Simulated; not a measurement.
# Ni2Bi2, a composed functional: a self-consistent calculation at fixed positions

Program: an electronic-structure code (development build), plane waves with its own PAW datasets. The cell is a known structure type with other elements put in, at an estimated volume. It was generated, and needn't be a real material.

## Input

Lengths are in Å, energies in eV and positions fractional. Keys for the starting density, mixing and convergence are left out.

```yaml
crystal:
  lattice:
    - [3.99921, 0.0, 0.0]
    - [-1.999605, 3.46342, 0.0]
    - [0.0, 0.0, 5.531883]
  atoms:
    - { symbol: Ni, position: [0.0, 0.0, 0.0] }
    - { symbol: Ni, position: [0.0, 0.0, 0.5] }
    - { symbol: Bi, position: [0.33333, 0.66667, 0.25] }
    - { symbol: Bi, position: [0.66666, 0.33333, 0.75] }
kpoints:
  mp_grid: { grid: [5, 5, 3], shift: [0.0, 0.0, 0.5] }
magnetization:
  spin_polarized: false
scf:
  occupations: { method: fermi_dirac }
  lower_state_search: "off"
hamiltonian:
  pseudopotentials: { kind: paw }
  xc: { exchange: r2scan, correlation: pbe }
basis:
  ecutwfc: 500
```

## Result

- Free energy: -36507.7675 eV per cell, -9126.9419 eV per atom (its zero depends on the PAW datasets)
- Energy extrapolated to zero smearing: -36507.7437 eV per cell
- Valence electrons: 66
- k-points at the start of the run: 10
- Spin: not polarised

Electrons near each atom are the smooth valence density's integral over a sphere (radii in Å: Ni 1.38, Bi 1.40). The spheres may overlap, only waves up to 11 Å⁻¹ are summed, and the values aren't ionic charges.

| Atom | Electrons |
|---|---|
| Ni 1 | 17.68 |
| Ni 2 | 17.68 |
| Bi 3 | 12.97 |
| Bi 4 | 12.97 |

Long-wave Fourier components of the smooth valence density, as its integral over the cell times exp(-iG·r), in electrons:

| h k l | d, Å | Re | Im |
|---|---|---|---|
| 0 1 0 | 3.463 | 20.0 | 0.00 |
| 1 0 0 | 3.463 | 20.0 | 0.00 |
| 1 -1 0 | 3.463 | 20.0 | 0.00 |
| 0 1 1 | 2.936 | 13.3 | 0.00 |
| 0 1 -1 | 2.936 | -13.3 | 0.00 |
| 1 0 1 | 2.936 | -13.3 | 0.00 |
| 1 0 -1 | 2.936 | 13.3 | 0.00 |
| 1 -1 1 | 2.936 | 13.3 | 0.00 |
| 1 -1 -1 | 2.936 | -13.3 | 0.00 |
| 0 0 2 | 2.766 | 11.8 | 0.00 |
| 0 1 2 | 2.161 | 27.4 | 0.00 |
| 0 1 -2 | 2.161 | 27.4 | 0.00 |
| 1 0 2 | 2.161 | 27.4 | 0.00 |
| 1 0 -2 | 2.161 | 27.4 | 0.00 |

This state isn't known to be the ground state.
